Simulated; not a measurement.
# Ni5Gd, PBE: a self-consistent calculation at fixed positions

Program: an electronic-structure code (development build), plane waves with its own PAW datasets. The cell matches entry 1523401 of the Crystallography Open Database, at 1.040 times its volume per atom.

## Input

Lengths are in Å, energies in eV and positions fractional. Keys for the starting density, mixing and convergence are left out.

```yaml
crystal:
  lattice:
    - [4.97427767, 0.0, 0.0]
    - [-2.48713884, 4.30785214, 0.0]
    - [0.0, 0.0, 4.01772479]
  symmetry: { detect: false, time_reversal: true }
  atoms:
    - { symbol: Ni, position: [0.3333, 0.6667, 0.0], spin: 2.0 }
    - { symbol: Ni, position: [0.6666, 0.3333, 0.0], spin: 2.0 }
    - { symbol: Gd, position: [0.0, 0.0, 0.0], spin: 7.0 }
    - { symbol: Ni, position: [0.5, 0.0, 0.5], spin: 2.0 }
    - { symbol: Ni, position: [0.5, 0.5, 0.5], spin: 2.0 }
    - { symbol: Ni, position: [0.0, 0.5, 0.5], spin: 2.0 }
kpoints:
  mp_grid: { grid: [4, 4, 5], shift: [0.0, 0.0, 0.0] }
magnetization:
  spin_polarized: true
scf:
  occupations: { method: gaussian, width: 0.1886 }
  lower_state_search: "off"
hamiltonian:
  pseudopotentials: { kind: paw }
  xc: pbe
basis:
  ecutwfc: 420
```

## Result

- Free energy: -38532.7325 eV per cell, -6422.1221 eV per atom (its zero depends on the PAW datasets)
- Energy extrapolated to zero smearing: -38532.6694 eV per cell
- Valence electrons: 108
- k-points at the start of the run: 42
- Spin: collinear
- Total spin moment of the cell: about -5.5 μB

Electrons near each atom are the smooth valence density's integral over a sphere (radii in Å: Ni 1.38, Gd 1.40). The spheres may overlap, only waves up to 11 Å⁻¹ are summed, and the values aren't ionic charges. The spin moments are the program's own, from other spheres that don't overlap.

| Atom | Electrons | Spin moment, μB |
|---|---|---|
| Ni 1 | 17.80 | 0.31 |
| Ni 2 | 17.80 | 0.31 |
| Gd 3 | 15.70 | -6.98 |
| Ni 4 | 17.86 | 0.40 |
| Ni 5 | 17.86 | 0.40 |
| Ni 6 | 17.86 | 0.40 |

Long-wave Fourier components of the smooth valence density, as its integral over the cell times exp(-iG·r), in electrons:

| h k l | d, Å | Re | Im |
|---|---|---|---|
| 0 1 0 | 4.308 | -17.8 | 0.00 |
| 1 -1 0 | 4.308 | -17.8 | 0.00 |
| 1 0 0 | 4.308 | -17.8 | 0.00 |
| 0 0 1 | 4.018 | -2.36 | 0.00 |
| 0 1 1 | 2.938 | 10.2 | 0.00 |
| 0 1 -1 | 2.938 | 10.2 | 0.00 |
| 1 -1 1 | 2.938 | 10.2 | 0.00 |
| 1 -1 -1 | 2.938 | 10.2 | 0.00 |
| 1 0 1 | 2.938 | 10.2 | 0.00 |
| 1 0 -1 | 2.938 | 10.2 | 0.00 |
| 1 -2 0 | 2.487 | 20.8 | 0.01 |
| 1 1 0 | 2.487 | 20.8 | 0.01 |
| 2 -1 0 | 2.487 | 20.8 | 0.02 |
| 0 2 0 | 2.154 | 29.3 | 0.00 |

This state isn't known to be the ground state.
